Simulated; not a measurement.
# Mn2O12Mo2Cs4, PBE +U: a self-consistent calculation at fixed positions

Program: an electronic-structure code (development build), plane waves with its own PAW datasets. The cell is a known structure type with other elements put in, at an estimated volume. It was generated, and needn't be a real material.

## Input

Lengths are in Å, energies in eV and positions fractional. Keys for the starting density, mixing and convergence are left out.

```yaml
crystal:
  lattice:
    - [4.28508825, 4.28508825, 8.57017651]
    - [8.57017651, 4.28508825, 4.28508825]
    - [4.28508825, 8.57017651, 4.28508825]
  atoms:
    - { symbol: Mn, position: [0.0, 0.0, 0.0], spin: 3.15 }
    - { symbol: Mn, position: [0.5, 0.5, 0.5], spin: -3.15 }
    - { symbol: O, position: [0.36785, 0.89645, 0.36785] }
    - { symbol: O, position: [0.86785, 0.39645, 0.86785] }
    - { symbol: O, position: [0.36785, 0.36785, 0.89645] }
    - { symbol: O, position: [0.86785, 0.86785, 0.39645] }
    - { symbol: O, position: [0.13215, 0.60355, 0.13215] }
    - { symbol: O, position: [0.63215, 0.10355, 0.63215] }
    - { symbol: O, position: [0.13215, 0.13215, 0.60355] }
    - { symbol: O, position: [0.63215, 0.63215, 0.10355] }
    - { symbol: O, position: [0.39645, 0.86785, 0.86785] }
    - { symbol: O, position: [0.89645, 0.36785, 0.36785] }
    - { symbol: O, position: [0.10355, 0.63215, 0.63215] }
    - { symbol: O, position: [0.60355, 0.13215, 0.13215] }
    - { symbol: Mo, position: [0.25, 0.25, 0.25], spin: 1.4 }
    - { symbol: Mo, position: [0.75, 0.75, 0.75], spin: -1.4 }
    - { symbol: Cs, position: [0.125, 0.125, 0.125] }
    - { symbol: Cs, position: [0.625, 0.625, 0.625] }
    - { symbol: Cs, position: [0.375, 0.375, 0.375] }
    - { symbol: Cs, position: [0.875, 0.875, 0.875] }
  symmetry: { detect: false, time_reversal: true }
kpoints:
  mp_grid: { grid: [4, 4, 4], shift: [0.0, 0.0, 0.0] }
magnetization:
  spin_polarized: true
scf:
  occupations: { method: fermi_dirac, width: 0.1028 }
hamiltonian:
  pseudopotentials: { kind: paw }
  xc: pbe
  hubbard:
    projectors: all-electron-ortho-atomic
    sites:
      - { species: Mn, l: d, u_eff: 1.69 }
      - { species: Mo, l: d, u_eff: 3.57 }
basis:
  ecutwfc: 420
```

## Result

- Free energy: -47190.1161 eV per cell, -2359.5058 eV per atom (its zero depends on the PAW datasets)
- Energy extrapolated to zero smearing: -47189.8418 eV per cell
- Valence electrons: 166
- k-points at the start of the run: 36
- Spin: collinear
- Total spin moment of the cell: about -6.0 μB

Electrons near each atom are the smooth valence density's integral over a sphere (radii in Å: Mn 1.40, O 0.95, Mo 1.40, Cs 1.40). The spheres may overlap, only waves up to 11 Å⁻¹ are summed, and the values aren't ionic charges. The spin moments are the program's own, from other spheres that don't overlap.

| Atom | Electrons | Spin moment, μB |
|---|---|---|
| Mn 1 | 13.73 | -4.01 |
| Mn 2 | 13.73 | -4.01 |
| O 3 | 5.54 | 0.27 |
| O 4 | 5.54 | 0.27 |
| O 5 | 5.54 | 0.27 |
| O 6 | 5.54 | 0.27 |
| O 7 | 5.54 | 0.27 |
| O 8 | 5.54 | 0.27 |
| O 9 | 5.54 | 0.27 |
| O 10 | 5.54 | 0.27 |
| O 11 | 5.54 | 0.27 |
| O 12 | 5.54 | 0.27 |
| O 13 | 5.54 | 0.27 |
| O 14 | 5.54 | 0.27 |
| Mo 15 | 12.86 | -0.26 |
| Mo 16 | 12.86 | -0.26 |
| Cs 17 | 6.75 | 0.02 |
| Cs 18 | 6.75 | 0.02 |
| Cs 19 | 6.75 | 0.02 |
| Cs 20 | 6.75 | 0.02 |

Long-wave Fourier components of the smooth valence density, as its integral over the cell times exp(-iG·r), in electrons:

| h k l | d, Å | Re | Im |
|---|---|---|---|
| 1 1 0 | 4.948 | -1.99 | 0.00 |
| 0 1 1 | 4.948 | -1.99 | 0.00 |
| 1 0 1 | 4.948 | -1.99 | 0.00 |
| 2 2 2 | 4.948 | -1.99 | 0.00 |
| 1 2 1 | 4.285 | 44.4 | 0.00 |
| 2 1 1 | 4.285 | 44.4 | 0.00 |
| 1 1 2 | 4.285 | 44.4 | 0.00 |
| 0 1 -1 | 3.030 | 30.3 | 0.00 |
| 1 0 -1 | 3.030 | 30.3 | 0.00 |
| 1 -1 0 | 3.030 | 30.3 | 0.00 |
| 2 3 3 | 3.030 | 30.3 | 0.00 |
| 3 2 3 | 3.030 | 30.3 | 0.00 |
| 3 3 2 | 3.030 | 30.3 | 0.00 |
| 0 0 2 | 2.584 | 7.44 | 0.00 |

This state isn't known to be the ground state.
